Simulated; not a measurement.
# TiN2Cl2, CAM-B3LYP: a self-consistent calculation at fixed positions

Program: an electronic-structure code (development build), plane waves with its own PAW datasets. The cell is a known structure type with other elements put in, at an estimated volume. It was generated, and needn't be a real material.

## Input

Lengths are in Å, energies in eV and positions fractional. Keys for the starting density, mixing and convergence are left out.

```yaml
crystal:
  lattice:
    - [-3.83355405, 0.0, 0.0]
    - [0.0, -4.01276857, 3.95914928]
    - [0.0, 4.01276857, 3.95914928]
  atoms:
    - { symbol: Ti, position: [0.0, 0.0, 0.0], spin: 1.0 }
    - { symbol: "N", position: [0.0, 0.75, 0.25], spin: 0.0 }
    - { symbol: "N", position: [0.0, 0.25, 0.75], spin: 0.0 }
    - { symbol: Cl, position: [0.5, 0.226, 0.226], spin: 0.0 }
    - { symbol: Cl, position: [0.5, 0.774, 0.774], spin: 0.0 }
kpoints:
  mp_grid: { grid: [5, 3, 3], shift: [0, 0, 0] }
magnetization:
  spin_polarized: true
scf:
  occupations: { method: gaussian, width: 0.0321 }
hamiltonian:
  pseudopotentials: { kind: paw }
  xc: cam_b3lyp
basis:
  ecutwfc: 420
```

## Result

- Free energy: -5442.0742 eV per cell, -1088.4148 eV per atom (its zero depends on the PAW datasets)
- Energy extrapolated to zero smearing: -5442.0742 eV per cell
- Valence electrons: 36
- k-points at the start of the run: 12
- Spin: collinear
- Total spin moment of the cell: about -4.0 μB

Electrons near each atom are the smooth valence density's integral over a sphere (radii in Å: Ti 1.40, N 1.02, Cl 1.28). The spheres may overlap, only waves up to 11 Å⁻¹ are summed, and the values aren't ionic charges. The spin moments are the program's own, from other spheres that don't overlap.

| Atom | Electrons | Spin moment, μB |
|---|---|---|
| Ti 1 | 10.82 | 0.67 |
| N 2 | 4.26 | -1.78 |
| N 3 | 4.26 | -1.78 |
| Cl 4 | 6.19 | -0.09 |
| Cl 5 | 6.19 | -0.09 |

Long-wave Fourier components of the smooth valence density, as its integral over the cell times exp(-iG·r), in electrons:

| h k l | d, Å | Re | Im |
|---|---|---|---|
| 0 0 1 | 5.637 | 11.6 | 0.00 |
| 0 1 0 | 5.637 | 11.6 | 0.00 |
| 0 1 -1 | 4.013 | 10.3 | 0.00 |
| 0 1 1 | 3.959 | 7.18 | 0.00 |
| 1 0 0 | 3.834 | 6.76 | 0.00 |
| 1 0 1 | 3.170 | 6.31 | 0.00 |
| 1 0 -1 | 3.170 | 6.31 | 0.00 |
| 1 1 0 | 3.170 | 6.31 | 0.00 |
| 1 -1 0 | 3.170 | 6.31 | 0.00 |
| 0 0 2 | 2.818 | -5.26 | 0.00 |
| 0 2 0 | 2.818 | -5.26 | 0.00 |
| 1 1 -1 | 2.772 | -5.48 | 0.00 |
| 1 -1 1 | 2.772 | -5.48 | 0.00 |
| 1 1 1 | 2.754 | 18.7 | 0.00 |

This state isn't known to be the ground state. A hybrid can settle in a wrong state on a partly filled d or f shell, so these values are doubtful.
